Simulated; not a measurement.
# Co4Pb4, PBE: a self-consistent calculation at fixed positions

Program: an electronic-structure code (development build), plane waves with its own PAW datasets. The cell is a known structure type with other elements put in, then strained and with its atoms displaced. It was generated, and needn't be a real material.

## Input

Lengths are in Å, energies in eV and positions fractional. Keys for the starting density, mixing and convergence are left out.

```yaml
crystal:
  lattice:
    - [6.405122, -0.006541, -0.240144]
    - [-0.00593, 5.623403, 0.143073]
    - [-0.140724, 0.092479, 3.669414]
  atoms:
    - { symbol: Co, position: [0.186783, 0.004805, 0.306689] }
    - { symbol: Co, position: [0.800642, 0.98875, 0.699931] }
    - { symbol: Co, position: [0.683862, 0.482317, 0.756612] }
    - { symbol: Co, position: [0.267188, 0.471094, 0.183129] }
    - { symbol: Pb, position: [0.562042, 0.167298, 0.27303] }
    - { symbol: Pb, position: [0.425286, 0.794342, 0.724818] }
    - { symbol: Pb, position: [0.031918, 0.355954, 0.69675] }
    - { symbol: Pb, position: [0.921388, 0.730805, 0.264881] }
kpoints:
  mp_grid: { grid: [3, 3, 5], shift: [0.5, 0.0, 0.0] }
magnetization:
  spin_polarized: false
scf:
  occupations: { method: fermi_dirac }
  lower_state_search: "off"
hamiltonian:
  pseudopotentials: { kind: paw }
  xc: pbe
basis:
  ecutwfc: 420
```

## Result

- Free energy: -68122.3534 eV per cell, -8515.2942 eV per atom (its zero depends on the PAW datasets)
- Energy extrapolated to zero smearing: -68122.2243 eV per cell
- Valence electrons: 124
- k-points at the start of the run: 23
- Spin: not polarised

Electrons near each atom are the smooth valence density's integral over a sphere (radii in Å: Co 1.39, Pb 1.40). The spheres may overlap, only waves up to 11 Å⁻¹ are summed, and the values aren't ionic charges.

| Atom | Electrons |
|---|---|
| Co 1 | 16.99 |
| Co 2 | 17.16 |
| Co 3 | 16.93 |
| Co 4 | 16.92 |
| Pb 5 | 12.47 |
| Pb 6 | 12.42 |
| Pb 7 | 12.53 |
| Pb 8 | 12.54 |

Long-wave Fourier components of the smooth valence density, as its integral over the cell times exp(-iG·r), in electrons:

| h k l | d, Å | Re | Im |
|---|---|---|---|
| 1 0 0 | 6.391 | 3.51 | 1.59 |
| 0 1 0 | 5.618 | 0.70 | -0.49 |
| 1 1 0 | 4.221 | 2.32 | 4.22 |
| 1 -1 0 | 4.218 | 4.64 | 1.09 |
| 0 0 1 | 3.658 | -9.41 | 0.95 |
| 1 0 -1 | 3.284 | 30.4 | 0.00 |
| 2 0 0 | 3.196 | -19.2 | -4.06 |
| 0 1 1 | 3.139 | -16.1 | -6.51 |
| 1 0 1 | 3.076 | -39.4 | -8.21 |
| 0 1 -1 | 2.997 | -10.8 | 6.05 |
| 1 -1 -1 | 2.892 | 21.9 | 7.80 |
| 0 2 0 | 2.809 | 29.8 | 10.9 |
| 1 1 -1 | 2.781 | -23.5 | -0.98 |
| 2 1 0 | 2.779 | -17.9 | 6.09 |

This state isn't known to be the ground state.
